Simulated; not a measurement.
# V2As2, PBE +U: a self-consistent calculation at fixed positions

Program: an electronic-structure code (development build), plane waves with its own PAW datasets. The cell is a known structure type with other elements put in, at an estimated volume. It was generated, and needn't be a real material.

## Input

Lengths are in Å, energies in eV and positions fractional. Keys for the starting density, mixing and convergence are left out.

```yaml
crystal:
  lattice:
    - [2.84314054, 2.84314054, 0.0]
    - [-2.84314054, 2.84314054, 0.0]
    - [0.0, 0.0, 5.68628108]
  atoms:
    - { symbol: V, position: [0.0, 0.0, 0.0], spin: 2.0 }
    - { symbol: V, position: [0.5, 0.5, 0.5], spin: -2.0 }
    - { symbol: As, position: [0.5, 0.0, 0.25] }
    - { symbol: As, position: [0.0, 0.5, 0.75] }
kpoints:
  mp_grid: { grid: [5, 5, 3], shift: [0.0, 0.0, 0.5] }
magnetization:
  spin_polarized: true
scf:
  occupations: { method: fermi_dirac, width: 0.0588 }
hamiltonian:
  pseudopotentials: { kind: paw }
  xc: pbe
  hubbard:
    projectors: all-electron-ortho-atomic
    sites: [{ species: V, l: d, u_eff: 5.78 }]
basis:
  ecutwfc: 420
```

## Result

- Free energy: -15528.7548 eV per cell, -3882.1887 eV per atom (its zero depends on the PAW datasets)
- Energy extrapolated to zero smearing: -15528.7501 eV per cell
- Valence electrons: 56
- k-points at the start of the run: 38 (the crystal's symmetry wasn't imposed)
- Spin: collinear
- Total spin moment of the cell: about -4.0 μB

Electrons near each atom are the smooth valence density's integral over a sphere (radii in Å: V 1.40, As 1.40). The spheres may overlap, only waves up to 11 Å⁻¹ are summed, and the values aren't ionic charges. The spin moments are the program's own, from other spheres that don't overlap.

| Atom | Electrons | Spin moment, μB |
|---|---|---|
| V 1 | 12.03 | -2.21 |
| V 2 | 12.03 | -2.21 |
| As 3 | 14.38 | 0.33 |
| As 4 | 14.38 | 0.33 |

Long-wave Fourier components of the smooth valence density, as its integral over the cell times exp(-iG·r), in electrons:

| h k l | d, Å | Re | Im |
|---|---|---|---|
| 1 0 0 | 4.021 | 0.00 | -0.03 |
| 0 1 1 | 3.283 | 17.6 | -21.6 |
| 0 1 -1 | 3.283 | 17.5 | 21.3 |
| 1 0 1 | 3.283 | 17.5 | 21.5 |
| 1 0 -1 | 3.283 | 17.5 | -21.5 |
| 0 0 2 | 2.843 | -3.45 | 0.05 |
| 1 1 0 | 2.843 | -3.47 | -0.05 |
| 1 -1 0 | 2.843 | -3.47 | 0.05 |
| 1 1 -1 | 2.543 | 0.02 | -0.06 |
| 1 -1 1 | 2.543 | -0.02 | -0.06 |
| 1 0 2 | 2.321 | -0.03 | 0.00 |
| 1 0 -2 | 2.321 | 0.03 | 0.00 |
| 0 2 0 | 2.010 | 25.9 | 0.02 |
| 1 1 2 | 2.010 | 26.0 | 0.00 |

This state isn't known to be the ground state.
